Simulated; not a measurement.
# Te4As2S4, PBE: a self-consistent calculation at fixed positions

Program: an electronic-structure code (development build), plane waves with its own PAW datasets. The cell is a known structure type with other elements put in, at an estimated volume. It was generated, and needn't be a real material.

## Input

Lengths are in Å, energies in eV and positions fractional. Keys for the starting density, mixing and convergence are left out.

```yaml
crystal:
  lattice:
    - [0.0, 4.017005, 0.0]
    - [5.453751, -2.008502, 0.0]
    - [-0.047851, 2.008502, -11.46215]
  atoms:
    - { symbol: Te, position: [0.9548, 0.7341, 0.8245] }
    - { symbol: Te, position: [0.0452, 0.2659, 0.1755] }
    - { symbol: Te, position: [0.8119, 0.2259, 0.6021] }
    - { symbol: Te, position: [0.1881, 0.7741, 0.3979] }
    - { symbol: As, position: [0.3942, 0.7728, 0.9844] }
    - { symbol: As, position: [0.6058, 0.2272, 0.0156] }
    - { symbol: S, position: [0.2114, 0.1852, 0.7624] }
    - { symbol: S, position: [0.7886, 0.8148, 0.2376] }
    - { symbol: S, position: [0.5937, 0.779, 0.5916] }
    - { symbol: S, position: [0.4063, 0.221, 0.4084] }
kpoints:
  mp_grid: { grid: [5, 4, 2], shift: [0.5, 0.0, 0.0] }
magnetization:
  spin_polarized: false
scf:
  occupations: { method: fermi_dirac }
  lower_state_search: "off"
hamiltonian:
  pseudopotentials: { kind: paw }
  xc: pbe
basis:
  ecutwfc: 420
```

## Result

- Free energy: -41237.7214 eV per cell, -4123.7721 eV per atom (its zero depends on the PAW datasets)
- Energy extrapolated to zero smearing: -41237.6173 eV per cell
- Valence electrons: 118
- k-points at the start of the run: 22
- Spin: not polarised

Electrons near each atom are the smooth valence density's integral over a sphere (radii in Å: Te 1.40, As 1.40, S 1.32). The spheres may overlap, only waves up to 11 Å⁻¹ are summed, and the values aren't ionic charges.

| Atom | Electrons |
|---|---|
| Te 1 | 13.98 |
| Te 2 | 13.98 |
| Te 3 | 13.92 |
| Te 4 | 13.92 |
| As 5 | 13.88 |
| As 6 | 13.88 |
| S 7 | 5.18 |
| S 8 | 5.18 |
| S 9 | 5.19 |
| S 10 | 5.19 |

Long-wave Fourier components of the smooth valence density, as its integral over the cell times exp(-iG·r), in electrons:

| h k l | d, Å | Re | Im |
|---|---|---|---|
| 0 0 1 | 11.462 | 9.52 | 0.00 |
| 0 0 2 | 5.731 | 11.9 | 0.00 |
| 0 1 0 | 5.454 | 10.4 | 0.00 |
| 0 1 -1 | 4.933 | 4.92 | 0.00 |
| 0 1 1 | 4.917 | -8.39 | 0.00 |
| 0 1 -2 | 3.959 | 39.5 | 0.00 |
| 0 1 2 | 3.943 | -33.0 | 0.00 |
| 0 0 3 | 3.821 | 7.05 | 0.00 |
| 1 0 0 | 3.720 | 7.40 | 0.00 |
| 1 -1 1 | 3.720 | 7.40 | 0.00 |
| 1 0 1 | 3.719 | -21.4 | 0.00 |
| 1 -1 0 | 3.719 | -21.4 | 0.00 |
| 1 0 -1 | 3.382 | 1.26 | 0.00 |
| 1 -1 2 | 3.382 | 1.26 | 0.00 |

This state isn't known to be the ground state.
